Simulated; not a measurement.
# Si4Bi4, LDA: a self-consistent calculation at fixed positions

Program: an electronic-structure code (development build), plane waves with its own PAW datasets. The cell is a known structure type with other elements put in, then strained and with its atoms displaced. It was generated, and needn't be a real material.

## Input

Lengths are in Å, energies in eV and positions fractional. Keys for the starting density, mixing and convergence are left out.

```yaml
crystal:
  lattice:
    - [5.428929, -0.030448, 0.349734]
    - [-0.030448, 5.675007, -0.035982]
    - [0.349734, -0.035982, 5.918636]
  atoms:
    - { symbol: Si, position: [0.809346, 0.791391, 0.854646] }
    - { symbol: Si, position: [0.677852, 0.16441, 0.333847] }
    - { symbol: Si, position: [0.353924, 0.698209, 0.165383] }
    - { symbol: Si, position: [0.161418, 0.384171, 0.622966] }
    - { symbol: Bi, position: [0.160443, 0.140466, 0.128691] }
    - { symbol: Bi, position: [0.354446, 0.842106, 0.658642] }
    - { symbol: Bi, position: [0.624965, 0.346268, 0.883064] }
    - { symbol: Bi, position: [0.84193, 0.647499, 0.393096] }
kpoints:
  mp_grid: { grid: [4, 3, 3], shift: [0.5, 0.0, 0.5] }
magnetization:
  spin_polarized: false
scf:
  occupations: { method: gaussian, width: 0.0205 }
  lower_state_search: "off"
hamiltonian:
  pseudopotentials: { kind: paw }
  xc: lda
basis:
  ecutwfc: 420
```

## Result

- Free energy: -50773.0136 eV per cell, -6346.6267 eV per atom (its zero depends on the PAW datasets)
- Energy extrapolated to zero smearing: -50773.0125 eV per cell
- Valence electrons: 76
- k-points at the start of the run: 18
- Spin: not polarised

Electrons near each atom are the smooth valence density's integral over a sphere (radii in Å: Si 1.40, Bi 1.40). The spheres may overlap, only waves up to 11 Å⁻¹ are summed, and the values aren't ionic charges.

| Atom | Electrons |
|---|---|
| Si 1 | 3.09 |
| Si 2 | 3.04 |
| Si 3 | 3.07 |
| Si 4 | 3.00 |
| Bi 5 | 12.91 |
| Bi 6 | 12.90 |
| Bi 7 | 12.92 |
| Bi 8 | 12.94 |

Long-wave Fourier components of the smooth valence density, as its integral over the cell times exp(-iG·r), in electrons:

| h k l | d, Å | Re | Im |
|---|---|---|---|
| 0 0 1 | 5.884 | 1.02 | 1.36 |
| 0 1 0 | 5.675 | -0.67 | 1.59 |
| 1 0 0 | 5.399 | -3.25 | -0.59 |
| 1 0 1 | 4.246 | -2.22 | -17.1 |
| 0 1 -1 | 4.108 | 5.15 | -18.0 |
| 0 1 1 | 4.061 | -0.14 | -20.0 |
| 1 -1 0 | 3.931 | 0.84 | -16.4 |
| 1 1 0 | 3.892 | -0.52 | -15.2 |
| 1 0 -1 | 3.755 | -3.75 | 11.7 |
| 1 -1 1 | 3.426 | 7.94 | -15.3 |
| 1 1 1 | 3.374 | 9.60 | 11.9 |
| 1 1 -1 | 3.132 | 10.4 | -11.8 |
| 1 -1 -1 | 3.131 | 8.05 | 11.4 |
| 0 0 2 | 2.942 | -2.21 | 0.41 |

This state isn't known to be the ground state.
